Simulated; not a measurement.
# CrN2Br2, B3LYP: a self-consistent calculation at fixed positions

Program: an electronic-structure code (development build), plane waves with its own PAW datasets. The cell is a known structure type with other elements put in, at an estimated volume. It was generated, and needn't be a real material.

## Input

Lengths are in Å, energies in eV and positions fractional. Keys for the starting density, mixing and convergence are left out.

```yaml
crystal:
  lattice:
    - [4.024325, 4.078827, 0.0]
    - [4.024325, -4.078827, 0.0]
    - [0.0, 0.0, -3.896662]
  atoms:
    - { symbol: Cr, position: [0.0, 0.0, 0.0], spin: 3.0 }
    - { symbol: "N", position: [0.25, 0.75, 0.0] }
    - { symbol: "N", position: [0.75, 0.25, 0.0] }
    - { symbol: Br, position: [0.226, 0.226, 0.5] }
    - { symbol: Br, position: [0.774, 0.774, 0.5] }
kpoints:
  mp_grid: { grid: [3, 3, 5], shift: [0, 0, 0] }
magnetization:
  spin_polarized: true
scf:
  occupations: { method: fermi_dirac }
hamiltonian:
  pseudopotentials: { kind: paw }
  xc: b3lyp
basis:
  ecutwfc: 420
```

## Result

- Free energy: -9737.3589 eV per cell, -1947.4718 eV per atom (its zero depends on the PAW datasets)
- Energy extrapolated to zero smearing: -9737.3589 eV per cell
- Valence electrons: 38
- k-points at the start of the run: 12
- Spin: collinear
- Total spin moment of the cell: about -2.0 μB

Electrons near each atom are the smooth valence density's integral over a sphere (radii in Å: Cr 1.40, N 1.02, Br 1.40). The spheres may overlap, only waves up to 11 Å⁻¹ are summed, and the values aren't ionic charges. The spin moments are the program's own, from other spheres that don't overlap.

| Atom | Electrons | Spin moment, μB |
|---|---|---|
| Cr 1 | 13.13 | 2.66 |
| N 2 | 4.22 | -1.87 |
| N 3 | 4.22 | -1.87 |
| Br 4 | 6.04 | -0.17 |
| Br 5 | 6.04 | -0.17 |

Long-wave Fourier components of the smooth valence density, as its integral over the cell times exp(-iG·r), in electrons:

| h k l | d, Å | Re | Im |
|---|---|---|---|
| 0 1 0 | 5.729 | 13.8 | 0.00 |
| 1 0 0 | 5.729 | 13.8 | 0.00 |
| 1 -1 0 | 4.079 | 11.6 | 0.00 |
| 1 1 0 | 4.024 | 10.4 | 0.00 |
| 0 0 1 | 3.897 | 9.92 | 0.00 |
| 0 1 1 | 3.222 | 8.68 | 0.00 |
| 0 1 -1 | 3.222 | 8.68 | 0.00 |
| 1 0 1 | 3.222 | 8.68 | 0.00 |
| 1 0 -1 | 3.222 | 8.68 | 0.00 |
| 0 2 0 | 2.865 | -2.02 | 0.00 |
| 2 0 0 | 2.865 | -2.02 | 0.00 |
| 1 -1 1 | 2.818 | -2.16 | 0.00 |
| 1 -1 -1 | 2.818 | -2.16 | 0.00 |
| 1 1 1 | 2.799 | 19.7 | 0.00 |

This state isn't known to be the ground state. A hybrid can settle in a wrong state on a partly filled d or f shell, so these values are doubtful.
